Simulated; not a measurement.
# B2O6Li2Cd2, PBE: a self-consistent calculation at fixed positions

Program: an electronic-structure code (development build), plane waves with its own PAW datasets. The cell is strained, with displaced atoms. It was generated, and needn't be a real material.

## Input

Lengths are in Å, energies in eV and positions fractional. Keys for the starting density, mixing and convergence are left out.

```yaml
crystal:
  lattice:
    - [1.953697, 4.00597, 2.558974]
    - [6.076264, -0.05425, 0.034856]
    - [-0.063897, 0.198048, -5.200485]
  atoms:
    - { symbol: B, position: [0.186144, 0.745222, 0.930321] }
    - { symbol: B, position: [0.816982, 0.2634, 0.077493] }
    - { symbol: O, position: [0.386481, 0.810124, 0.867395] }
    - { symbol: O, position: [0.635881, 0.170678, 0.146848] }
    - { symbol: O, position: [0.263534, 0.703083, 0.221714] }
    - { symbol: O, position: [0.727823, 0.2962, 0.784965] }
    - { symbol: Li, position: [0.416317, 0.339062, 0.356286] }
    - { symbol: Li, position: [0.55733, 0.675321, 0.632893] }
    - { symbol: Cd, position: [0.156234, 0.240729, 0.747322] }
    - { symbol: Cd, position: [0.848683, 0.770121, 0.260108] }
    - { symbol: O, position: [0.038621, 0.322811, 0.276829] }
    - { symbol: O, position: [0.957102, 0.681709, 0.709114] }
kpoints:
  mp_grid: { grid: [5, 3, 4], shift: [0.0, 0.5, 0.0] }
magnetization:
  spin_polarized: false
scf:
  occupations: { method: fermi_dirac }
  lower_state_search: "off"
hamiltonian:
  pseudopotentials: { kind: paw }
  xc: pbe
basis:
  ecutwfc: 420
```

## Result

- Free energy: -20642.9787 eV per cell, -1720.2482 eV per atom (its zero depends on the PAW datasets)
- Energy extrapolated to zero smearing: -20642.9787 eV per cell
- Valence electrons: 88
- k-points at the start of the run: 31
- Spin: not polarised

Electrons near each atom are the smooth valence density's integral over a sphere (radii in Å: B 1.15, O 0.95, Li 1.40, Cd 1.40). The spheres may overlap, only waves up to 11 Å⁻¹ are summed, and the values aren't ionic charges.

| Atom | Electrons |
|---|---|
| B 1 | 5.26 |
| B 2 | 5.61 |
| O 3 | 5.86 |
| O 4 | 5.84 |
| O 5 | 5.89 |
| O 6 | 5.88 |
| Li 7 | 3.83 |
| Li 8 | 3.89 |
| Cd 9 | 18.71 |
| Cd 10 | 18.86 |
| O 11 | 5.94 |
| O 12 | 5.87 |

Long-wave Fourier components of the smooth valence density, as its integral over the cell times exp(-iG·r), in electrons:

| h k l | d, Å | Re | Im |
|---|---|---|---|
| 0 1 0 | 5.522 | -2.77 | 0.36 |
| 0 0 1 | 4.499 | 5.83 | -0.60 |
| 1 0 -1 | 4.298 | -23.3 | 0.74 |
| 1 1 0 | 4.260 | -13.9 | 1.40 |
| 1 0 0 | 4.117 | 17.0 | 0.04 |
| 1 1 -1 | 3.894 | -15.1 | -0.16 |
| 0 1 1 | 3.878 | 24.0 | -2.15 |
| 0 1 -1 | 3.196 | -14.3 | 0.19 |
| 1 -1 -1 | 3.044 | -7.17 | 0.56 |
| 1 2 0 | 2.926 | -15.6 | 2.00 |
| 1 -1 0 | 2.790 | 5.63 | 1.61 |
| 0 2 0 | 2.761 | -46.9 | 1.44 |
| 1 1 1 | 2.644 | 25.8 | -1.72 |
| 1 2 -1 | 2.641 | 7.50 | -0.67 |

This state isn't known to be the ground state.
